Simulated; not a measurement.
# Yb2Te2, r2SCAN: a self-consistent calculation at fixed positions

Program: an electronic-structure code (development build), plane waves with its own PAW datasets. The cell matches entry 1010893 of the Crystallography Open Database, at 1.021 times its volume per atom.

## Input

Lengths are in Å, energies in eV and positions fractional. Keys for the starting density, mixing and convergence are left out.

```yaml
crystal:
  lattice:
    - [0.0, 3.19220041, 3.19220041]
    - [3.19220041, 0.0, 3.19220041]
    - [6.38440083, 6.38440083, 0.0]
  atoms:
    - { symbol: Yb, position: [0.0, 0.0, 0.0] }
    - { symbol: Yb, position: [0.0, 0.0, 0.5] }
    - { symbol: Te, position: [0.5, 0.5, 0.25] }
    - { symbol: Te, position: [0.5, 0.5, 0.75] }
kpoints:
  mp_grid: { grid: [5, 5, 3], shift: [0.0, 0.0, 0.5] }
magnetization:
  spin_polarized: true
scf:
  occupations: { method: fermi_dirac }
hamiltonian:
  pseudopotentials: { kind: paw }
  xc: r2scan
basis:
  ecutwfc: 500
```

## Result

- Free energy: -41608.6298 eV per cell, -10402.1574 eV per atom (its zero depends on the PAW datasets)
- Energy extrapolated to zero smearing: -41608.5803 eV per cell
- Valence electrons: 80
- k-points at the start of the run: 24
- Spin: collinear, with every site's spin moment under 0.01 μB

Electrons near each atom are the smooth valence density's integral over a sphere (radii in Å: Yb 1.40, Te 1.40). The spheres may overlap, only waves up to 11 Å⁻¹ are summed, and the values aren't ionic charges.

| Atom | Electrons |
|---|---|
| Yb 1 | 21.99 |
| Yb 2 | 21.99 |
| Te 3 | 14.26 |
| Te 4 | 14.26 |

Long-wave Fourier components of the smooth valence density, as its integral over the cell times exp(-iG·r), in electrons:

| h k l | d, Å | Re | Im |
|---|---|---|---|
| 0 0 2 | 3.686 | 14.4 | 0.00 |
| 1 0 0 | 3.686 | 14.4 | 0.00 |
| 0 1 0 | 3.686 | 14.4 | 0.00 |
| 1 1 2 | 3.686 | 14.4 | 0.00 |
| 1 1 0 | 3.192 | 54.0 | 0.00 |
| 0 1 2 | 3.192 | 54.0 | 0.00 |
| 1 0 2 | 3.192 | 54.0 | 0.00 |
| 1 0 -2 | 2.257 | 40.9 | 0.00 |
| 0 1 -2 | 2.257 | 40.9 | 0.00 |
| 1 1 4 | 2.257 | 40.9 | 0.00 |
| 1 2 2 | 2.257 | 40.9 | 0.00 |
| 1 -1 0 | 2.257 | 40.9 | 0.00 |
| 2 1 2 | 2.257 | 40.9 | 0.00 |
| 0 1 4 | 1.925 | 11.9 | 0.00 |

This state isn't known to be the ground state.
